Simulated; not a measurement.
# Rh2Al4Pd8, r2SCAN: a self-consistent calculation at fixed positions

Program: an electronic-structure code (development build), plane waves with its own PAW datasets. The cell is a known structure type with other elements put in, at an estimated volume. It was generated, and needn't be a real material.

## Input

Lengths are in Å, energies in eV and positions fractional. Keys for the starting density, mixing and convergence are left out.

```yaml
crystal:
  lattice:
    - [0.0, 4.45492225, 4.45492225]
    - [4.45492225, 0.0, 4.45492225]
    - [4.45492225, 4.45492225, 0.0]
  atoms:
    - { symbol: Rh, position: [0.125, 0.125, 0.125] }
    - { symbol: Rh, position: [0.875, 0.875, 0.875] }
    - { symbol: Al, position: [0.5, 0.5, 0.5] }
    - { symbol: Al, position: [0.0, 0.5, 0.5] }
    - { symbol: Al, position: [0.5, 0.5, 0.0] }
    - { symbol: Al, position: [0.5, 0.0, 0.5] }
    - { symbol: Pd, position: [0.2644, 0.2644, 0.2644] }
    - { symbol: Pd, position: [0.2932, 0.7356, 0.7356] }
    - { symbol: Pd, position: [0.2644, 0.2644, 0.7068] }
    - { symbol: Pd, position: [0.7356, 0.2932, 0.7356] }
    - { symbol: Pd, position: [0.7068, 0.2644, 0.2644] }
    - { symbol: Pd, position: [0.7356, 0.7356, 0.7356] }
    - { symbol: Pd, position: [0.2644, 0.7068, 0.2644] }
    - { symbol: Pd, position: [0.7356, 0.7356, 0.2932] }
kpoints:
  mp_grid: { grid: [4, 4, 4], shift: [0.0, 0.0, 0.0] }
magnetization:
  spin_polarized: false
scf:
  occupations: { method: fermi_dirac, width: 0.0126 }
  lower_state_search: "off"
hamiltonian:
  pseudopotentials: { kind: paw }
  xc: r2scan
basis:
  ecutwfc: 500
```

## Result

- Free energy: -70855.8610 eV per cell, -5061.1329 eV per atom (its zero depends on the PAW datasets)
- Energy extrapolated to zero smearing: -70855.8566 eV per cell
- Valence electrons: 190
- k-points at the start of the run: 8
- Spin: not polarised

Electrons near each atom are the smooth valence density's integral over a sphere (radii in Å: Rh 1.40, Al 1.40, Pd 1.40). The spheres may overlap, only waves up to 11 Å⁻¹ are summed, and the values aren't ionic charges.

| Atom | Electrons |
|---|---|
| Rh 1 | 17.55 |
| Rh 2 | 17.55 |
| Al 3 | 5.13 |
| Al 4 | 5.13 |
| Al 5 | 5.13 |
| Al 6 | 5.13 |
| Pd 7 | 18.36 |
| Pd 8 | 18.36 |
| Pd 9 | 18.36 |
| Pd 10 | 18.36 |
| Pd 11 | 18.36 |
| Pd 12 | 18.36 |
| Pd 13 | 18.36 |
| Pd 14 | 18.36 |

Long-wave Fourier components of the smooth valence density, as its integral over the cell times exp(-iG·r), in electrons:

| h k l | d, Å | Re | Im |
|---|---|---|---|
| 0 0 1 | 5.144 | 0.11 | 0.00 |
| 0 1 0 | 5.144 | 0.11 | 0.00 |
| 1 0 0 | 5.144 | 0.11 | 0.00 |
| 1 1 1 | 5.144 | -0.11 | 0.00 |
| 0 1 -1 | 3.150 | 25.5 | 0.00 |
| 1 0 -1 | 3.150 | 25.5 | 0.00 |
| 1 1 2 | 3.150 | -25.5 | 0.00 |
| 1 2 1 | 3.150 | -25.5 | 0.00 |
| 1 -1 0 | 3.150 | 25.5 | 0.00 |
| 2 1 1 | 3.150 | -25.5 | 0.00 |
| 1 1 -1 | 2.686 | 10.4 | 0.00 |
| 1 2 0 | 2.686 | -10.4 | 0.00 |
| 1 2 2 | 2.686 | -10.4 | 0.00 |
| 2 1 0 | 2.686 | -10.4 | 0.00 |

This state isn't known to be the ground state.
